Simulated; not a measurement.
# Mg4Dy8Si8, PBE: a self-consistent calculation at fixed positions

Program: an electronic-structure code (development build), plane waves with its own PAW datasets. The cell is disordered. It was generated, and needn't be a real material.

## Input

Lengths are in Å, energies in eV and positions fractional. Keys for the starting density, mixing and convergence are left out.

```yaml
crystal:
  lattice:
    - [7.536744, -1.100931, 1.385456]
    - [-0.628099, 8.087939, 0.436152]
    - [-0.927513, -0.09838, 7.809927]
  atoms:
    - { symbol: Mg, position: [0.650646, 0.278955, 0.169881] }
    - { symbol: Mg, position: [0.213749, 0.749367, 0.538166] }
    - { symbol: Mg, position: [0.209005, 0.337658, 0.871115] }
    - { symbol: Mg, position: [0.121251, 0.131367, 0.609339] }
    - { symbol: Dy, position: [0.847201, 0.032699, 0.336555] }
    - { symbol: Dy, position: [0.842312, 0.099877, 0.90858] }
    - { symbol: Dy, position: [0.60598, 0.767013, 0.731878] }
    - { symbol: Dy, position: [0.386216, 0.034865, 0.923812] }
    - { symbol: Dy, position: [0.259936, 0.250643, 0.245162] }
    - { symbol: Dy, position: [0.604901, 0.248676, 0.570538] }
    - { symbol: Dy, position: [0.893472, 0.512663, 0.786677] }
    - { symbol: Dy, position: [0.914604, 0.643579, 0.30516] }
    - { symbol: Si, position: [0.591354, 0.824655, 0.088165] }
    - { symbol: Si, position: [0.520713, 0.787668, 0.384758] }
    - { symbol: Si, position: [0.487269, 0.519975, 0.029359] }
    - { symbol: Si, position: [0.981622, 0.378752, 0.10563] }
    - { symbol: Si, position: [0.542466, 0.507931, 0.334468] }
    - { symbol: Si, position: [0.087217, 0.42275, 0.493951] }
    - { symbol: Si, position: [0.064162, 0.85861, 0.79783] }
    - { symbol: Si, position: [0.37209, 0.491972, 0.598553] }
kpoints:
  mp_grid: { grid: [3, 3, 3], shift: [0.5, 0.5, 0.0] }
magnetization:
  spin_polarized: false
scf:
  occupations: { method: fermi_dirac }
  lower_state_search: "off"
hamiltonian:
  pseudopotentials: { kind: paw }
  xc: pbe
basis:
  ecutwfc: 420
```

## Result

- Free energy: -97595.9536 eV per cell, -4879.7977 eV per atom (its zero depends on the PAW datasets)
- Energy extrapolated to zero smearing: -97592.9414 eV per cell
- Valence electrons: 232
- k-points at the start of the run: 14
- Spin: not polarised

Electrons near each atom are the smooth valence density's integral over a sphere (radii in Å: Mg 1.40, Dy 1.40, Si 1.40). The spheres may overlap, only waves up to 11 Å⁻¹ are summed, and the values aren't ionic charges.

| Atom | Electrons |
|---|---|
| Mg 1 | 9.23 |
| Mg 2 | 9.13 |
| Mg 3 | 9.21 |
| Mg 4 | 9.16 |
| Dy 5 | 17.96 |
| Dy 6 | 18.02 |
| Dy 7 | 17.97 |
| Dy 8 | 17.95 |
| Dy 9 | 18.06 |
| Dy 10 | 17.93 |
| Dy 11 | 17.98 |
| Dy 12 | 17.94 |
| Si 13 | 3.38 |
| Si 14 | 3.47 |
| Si 15 | 3.25 |
| Si 16 | 3.40 |
| Si 17 | 3.65 |
| Si 18 | 3.41 |
| Si 19 | 3.22 |
| Si 20 | 3.49 |

Long-wave Fourier components of the smooth valence density, as its integral over the cell times exp(-iG·r), in electrons:

| h k l | d, Å | Re | Im |
|---|---|---|---|
| 0 1 0 | 7.931 | 11.8 | -30.5 |
| 0 0 1 | 7.832 | -3.69 | 13.3 |
| 1 0 0 | 7.551 | 6.89 | 24.1 |
| 1 -1 0 | 6.157 | 1.56 | -1.47 |
| 0 1 1 | 5.763 | 0.29 | -11.8 |
| 1 0 1 | 5.658 | -6.09 | -14.6 |
| 0 1 -1 | 5.400 | 22.7 | -14.5 |
| 1 0 -1 | 5.239 | -1.41 | 8.95 |
| 1 1 0 | 4.970 | -24.7 | 4.68 |
| 1 -1 1 | 4.869 | -11.5 | -10.7 |
| 1 -1 -1 | 4.812 | 5.00 | 26.4 |
| 1 1 1 | 4.381 | 10.1 | -20.6 |
| 1 1 -1 | 4.033 | -49.7 | -8.72 |
| 0 2 0 | 3.965 | -17.2 | -30.6 |

This state isn't known to be the ground state.
